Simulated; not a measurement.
# Zn8Pd8, PBE: a self-consistent calculation at fixed positions

Program: an electronic-structure code (development build), plane waves with its own PAW datasets. The cell is a slab in vacuum. It was generated, and needn't be a real material.

## Input

Lengths are in Å, energies in eV and positions fractional. Keys for the starting density, mixing and convergence are left out.

```yaml
crystal:
  lattice:
    - [4.043915, 0.0, 0.0]
    - [0.002059, 4.035833, 0.0]
    - [0.0, 0.0, 22.489317]
  atoms:
    - { symbol: Zn, position: [0.981551, 0.489814, 0.109199] }
    - { symbol: Zn, position: [0.986807, 0.486979, 0.261999] }
    - { symbol: Zn, position: [0.023211, 0.575056, 0.407386] }
    - { symbol: Zn, position: [0.997126, 0.484208, 0.561569] }
    - { symbol: Zn, position: [0.424701, 0.012438, 0.107135] }
    - { symbol: Zn, position: [0.547464, 0.064457, 0.259026] }
    - { symbol: Zn, position: [0.457553, 0.018748, 0.397877] }
    - { symbol: Zn, position: [0.443982, 0.951966, 0.542398] }
    - { symbol: Pd, position: [0.064658, 0.029619, 0.036896] }
    - { symbol: Pd, position: [0.086375, 0.995058, 0.190755] }
    - { symbol: Pd, position: [0.030808, 0.951654, 0.341164] }
    - { symbol: Pd, position: [0.994936, 0.151394, 0.477285] }
    - { symbol: Pd, position: [0.459268, 0.439585, 0.033383] }
    - { symbol: Pd, position: [0.551952, 0.511144, 0.17958] }
    - { symbol: Pd, position: [0.639992, 0.536709, 0.329685] }
    - { symbol: Pd, position: [0.460837, 0.449239, 0.478161] }
kpoints:
  mp_grid: { grid: [5, 5, 1], shift: [0.5, 0.5, 0.0] }
magnetization:
  spin_polarized: false
scf:
  occupations: { method: fermi_dirac }
  lower_state_search: "off"
hamiltonian:
  pseudopotentials: { kind: paw }
  xc: pbe
basis:
  ecutwfc: 420
```

## Result

- Free energy: -82331.0692 eV per cell, -5145.6918 eV per atom (its zero depends on the PAW datasets)
- Energy extrapolated to zero smearing: -82330.9482 eV per cell
- Valence electrons: 240
- k-points at the start of the run: 13
- Spin: not polarised

Electrons near each atom are the smooth valence density's integral over a sphere (radii in Å: Zn 1.40, Pd 1.40). The spheres may overlap, only waves up to 11 Å⁻¹ are summed, and the values aren't ionic charges.

| Atom | Electrons |
|---|---|
| Zn 1 | 11.58 |
| Zn 2 | 12.00 |
| Zn 3 | 12.20 |
| Zn 4 | 11.20 |
| Zn 5 | 11.98 |
| Zn 6 | 11.60 |
| Zn 7 | 11.87 |
| Zn 8 | 11.35 |
| Pd 9 | 17.57 |
| Pd 10 | 17.51 |
| Pd 11 | 17.97 |
| Pd 12 | 17.87 |
| Pd 13 | 17.41 |
| Pd 14 | 17.50 |
| Pd 15 | 17.94 |
| Pd 16 | 17.85 |

Long-wave Fourier components of the smooth valence density, as its integral over the cell times exp(-iG·r), in electrons:

| h k l | d, Å | Re | Im |
|---|---|---|---|
| 0 0 1 | 22.489 | -29.6 | -121 |
| 0 0 2 | 11.245 | 32.6 | -11.8 |
| 0 0 3 | 7.496 | -14.4 | -25.4 |
| 0 0 4 | 5.622 | 18.2 | -23.3 |
| 0 0 5 | 4.498 | -1.26 | -2.60 |
| 1 0 0 | 4.044 | 5.51 | -13.5 |
| 0 1 0 | 4.036 | -4.82 | -15.6 |
| 1 0 1 | 3.980 | -3.61 | -9.53 |
| 1 0 -1 | 3.980 | -8.02 | -4.12 |
| 0 1 1 | 3.972 | 3.58 | -1.46 |
| 0 1 -1 | 3.972 | 4.41 | 0.16 |
| 1 0 2 | 3.805 | -14.2 | -17.0 |
| 1 0 -2 | 3.805 | 10.5 | -25.4 |
| 0 1 2 | 3.799 | -9.89 | -15.9 |

This state isn't known to be the ground state.
